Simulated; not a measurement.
# Bi2O4Br2Sr2, a composed functional: a self-consistent calculation at fixed positions

Program: an electronic-structure code (development build), plane waves with its own PAW datasets. The cell is strained, with displaced atoms. It was generated, and needn't be a real material.

## Input

Lengths are in Å, energies in eV and positions fractional. Keys for the starting density, mixing and convergence are left out.

```yaml
crystal:
  lattice:
    - [5.763576, -0.000105, 0.000914]
    - [2.881904, -6.407469, 0.00033]
    - [-0.000894, -0.000112, -5.641908]
  atoms:
    - { symbol: Bi, position: [0.082976, 0.801793, 0.732985] }
    - { symbol: Bi, position: [0.919642, 0.14887, 0.277835] }
    - { symbol: O, position: [0.239252, 0.00547, 0.022988] }
    - { symbol: O, position: [0.749088, 0.984244, 0.486869] }
    - { symbol: O, position: [0.760083, 0.006247, 0.999392] }
    - { symbol: O, position: [0.249451, 0.033594, 0.480806] }
    - { symbol: Br, position: [0.771443, 0.503617, 0.754341] }
    - { symbol: Br, position: [0.222385, 0.480118, 0.249578] }
    - { symbol: Sr, position: [0.39075, 0.22281, 0.721492] }
    - { symbol: Sr, position: [0.569414, 0.793959, 0.26827] }
kpoints:
  mp_grid: { grid: [4, 3, 3], shift: [0.0, 0.0, 0.0] }
magnetization:
  spin_polarized: false
scf:
  occupations: { method: gaussian, width: 0.0535 }
  lower_state_search: "off"
hamiltonian:
  pseudopotentials: { kind: paw }
  xc:
    exchange: { pbe: { weight: 1.0, kappa: 0.651, mu: 0.1203 } }
    correlation: pbe
basis:
  ecutwfc: 420
```

## Result

- Free energy: -39096.0943 eV per cell, -3909.6094 eV per atom (its zero depends on the PAW datasets)
- Energy extrapolated to zero smearing: -39096.0943 eV per cell
- Valence electrons: 88
- k-points at the start of the run: 19
- Spin: not polarised

Electrons near each atom are the smooth valence density's integral over a sphere (radii in Å: Bi 1.40, O 0.95, Br 1.40, Sr 1.40). The spheres may overlap, only waves up to 11 Å⁻¹ are summed, and the values aren't ionic charges.

| Atom | Electrons |
|---|---|
| Bi 1 | 12.55 |
| Bi 2 | 12.93 |
| O 3 | 5.57 |
| O 4 | 5.65 |
| O 5 | 5.55 |
| O 6 | 5.68 |
| Br 7 | 6.06 |
| Br 8 | 6.06 |
| Sr 9 | 8.12 |
| Sr 10 | 8.21 |

Long-wave Fourier components of the smooth valence density, as the integral over the cell of the density times exp(-iG·r), in electrons:

| h k l | d, Å | Re | Im |
|---|---|---|---|
| 0 1 0 | 6.407 | 26.4 | -0.11 |
| 0 0 1 | 5.642 | -5.33 | -1.99 |
| 1 1 0 | 5.256 | 5.48 | 1.87 |
| 1 0 0 | 5.256 | 10.2 | -1.64 |
| 0 1 1 | 4.234 | -8.07 | -4.19 |
| 0 1 -1 | 4.234 | 4.68 | 6.24 |
| 1 0 -1 | 3.846 | -6.86 | -0.40 |
| 1 1 -1 | 3.846 | 12.9 | 1.00 |
| 1 1 1 | 3.845 | -10.4 | -1.66 |
| 1 0 1 | 3.845 | 6.37 | 0.84 |
| 1 2 0 | 3.432 | 3.76 | -0.03 |
| 1 -1 0 | 3.432 | 4.27 | 0.91 |
| 0 2 0 | 3.204 | 6.34 | -3.03 |
| 1 -1 -1 | 2.932 | -29.2 | 0.88 |

This state isn't known to be the ground state.
